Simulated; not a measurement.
# Cu2S4, Hartree-Fock: a self-consistent calculation at fixed positions

Program: an electronic-structure code (development build), plane waves with its own PAW datasets. The cell is a known structure type with other elements put in, at an estimated volume. It was generated, and needn't be a real material.

## Input

Lengths are in Å, energies in eV and positions fractional. Keys for the starting density, mixing and convergence are left out.

```yaml
crystal:
  lattice:
    - [3.09121699, 0.0, 0.0]
    - [-1.545608, 2.67707562, 0.0]
    - [0.0, 0.0, 12.02585411]
  atoms:
    - { symbol: Cu, position: [0.33333, 0.66667, 0.25], spin: 1.0 }
    - { symbol: Cu, position: [0.66666, 0.33333, 0.75], spin: -1.0 }
    - { symbol: S, position: [0.33333, 0.66667, 0.629] }
    - { symbol: S, position: [0.66666, 0.33333, 0.129] }
    - { symbol: S, position: [0.33333, 0.66667, 0.871] }
    - { symbol: S, position: [0.66667, 0.33334, 0.371] }
kpoints:
  mp_grid: { grid: [7, 7, 2], shift: [0, 0, 0] }
magnetization:
  spin_polarized: true
scf:
  occupations: { method: fermi_dirac }
hamiltonian:
  pseudopotentials: { kind: paw }
  xc: hf
basis:
  ecutwfc: 420
```

## Result

- Free energy: -16714.2562 eV per cell, -2785.7094 eV per atom (its zero depends on the PAW datasets)
- Energy extrapolated to zero smearing: -16714.2561 eV per cell
- Valence electrons: 62
- k-points at the start of the run: 16
- Spin: collinear
- Total spin moment of the cell: about 6.0 μB

Electrons near each atom are the smooth valence density's integral over a sphere (radii in Å: Cu 1.40, S 1.32). The spheres may overlap, only waves up to 11 Å⁻¹ are summed, and the values aren't ionic charges. The spin moments are the program's own, from other spheres that don't overlap.

| Atom | Electrons | Spin moment, μB |
|---|---|---|
| Cu 1 | 19.26 | 0.41 |
| Cu 2 | 19.09 | 0.79 |
| S 3 | 5.32 | 0.83 |
| S 4 | 5.21 | 1.02 |
| S 5 | 5.32 | 0.83 |
| S 6 | 5.21 | 1.02 |

Long-wave Fourier components of the smooth valence density, as its integral over the cell times exp(-iG·r), in electrons:

| h k l | d, Å | Re | Im |
|---|---|---|---|
| 0 0 2 | 6.013 | -36.0 | 0.00 |
| 0 0 3 | 4.009 | 0.00 | 0.21 |
| 0 0 4 | 3.006 | 19.0 | 0.00 |
| 1 0 0 | 2.677 | -18.0 | -0.27 |
| 1 -1 0 | 2.677 | -18.1 | 0.22 |
| 0 1 0 | 2.677 | -18.1 | 0.22 |
| 1 0 1 | 2.613 | -18.7 | 0.05 |
| 1 0 -1 | 2.613 | 18.7 | -0.05 |
| 1 -1 1 | 2.613 | 18.6 | 0.03 |
| 1 -1 -1 | 2.613 | -18.6 | -0.03 |
| 0 1 1 | 2.613 | 18.6 | 0.03 |
| 0 1 -1 | 2.613 | -18.6 | -0.03 |
| 1 0 2 | 2.446 | 13.2 | 0.17 |
| 1 0 -2 | 2.446 | 13.2 | 0.17 |

This state isn't known to be the ground state.
